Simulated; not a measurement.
# B2I6, a composed functional: a self-consistent calculation at fixed positions

Program: an electronic-structure code (development build), plane waves with its own PAW datasets. The cell is a slab in vacuum. It was generated, and needn't be a real material.

## Input

Lengths are in Å, energies in eV and positions fractional. Keys for the starting density, mixing and convergence are left out.

```yaml
crystal:
  lattice:
    - [11.905816, 0.0, 0.0]
    - [0.06547, 7.140661, 0.0]
    - [0.0, 0.0, 19.87299688]
  atoms:
    - { symbol: B, position: [0.415516, 0.284436, 0.49748488] }
    - { symbol: B, position: [0.083664, 0.747877, 0.50318232] }
    - { symbol: I, position: [0.567917, 0.249791, 0.54304711] }
    - { symbol: I, position: [0.242838, 0.743368, 0.4432931] }
    - { symbol: I, position: [0.910683, 0.252789, 0.57228394] }
    - { symbol: I, position: [0.917107, 0.756039, 0.4489637] }
    - { symbol: I, position: [0.275685, 0.243305, 0.55743418] }
    - { symbol: I, position: [0.580908, 0.75989, 0.42771606] }
kpoints:
  mp_grid: { grid: [2, 3, 1], shift: [0.5, 0.0, 0.0] }
magnetization:
  spin_polarized: false
scf:
  occupations: { method: fermi_dirac }
  lower_state_search: "off"
hamiltonian:
  pseudopotentials: { kind: paw }
  xc: { exchange: r2scan, correlation: pbe }
efield:
  axis: 3
  dipole_correction: true
  amplitude: 0.266
basis:
  ecutwfc: 500
```

## Result

- Free energy: -45471.7819 eV per cell, -5683.9727 eV per atom (its zero depends on the PAW datasets)
- Energy extrapolated to zero smearing: -45471.5722 eV per cell
- Valence electrons: 108
- k-points at the start of the run: 3
- Spin: not polarised

Electrons near each atom are the smooth valence density's integral over a sphere (radii in Å: B 1.15, I 1.40). The spheres may overlap, only waves up to 11 Å⁻¹ are summed, and the values aren't ionic charges.

| Atom | Electrons |
|---|---|
| B 1 | 2.59 |
| B 2 | 2.22 |
| I 3 | 15.12 |
| I 4 | 15.05 |
| I 5 | 14.98 |
| I 6 | 15.01 |
| I 7 | 15.13 |
| I 8 | 15.01 |

Long-wave Fourier components of the smooth valence density, as its integral over the cell times exp(-iG·r), in electrons:

| h k l | d, Å | Re | Im |
|---|---|---|---|
| 0 0 1 | 19.873 | -99.4 | -0.88 |
| 1 0 0 | 11.905 | -2.98 | -3.38 |
| 1 0 1 | 10.213 | 3.37 | 6.62 |
| 1 0 -1 | 10.213 | 2.54 | 0.68 |
| 0 0 2 | 9.937 | 76.0 | 1.42 |
| 1 0 2 | 7.629 | -3.60 | -8.31 |
| 1 0 -2 | 7.629 | -2.15 | -0.18 |
| 0 1 0 | 7.141 | 0.70 | 0.20 |
| 0 1 1 | 6.720 | 31.9 | -0.23 |
| 0 1 -1 | 6.720 | -33.1 | 0.32 |
| 0 0 3 | 6.624 | -44.2 | -1.45 |
| 1 1 0 | 6.149 | -0.62 | 8.21 |
| 1 -1 0 | 6.099 | 0.03 | -6.48 |
| 2 0 0 | 5.953 | 5.20 | 5.68 |

This state isn't known to be the ground state.
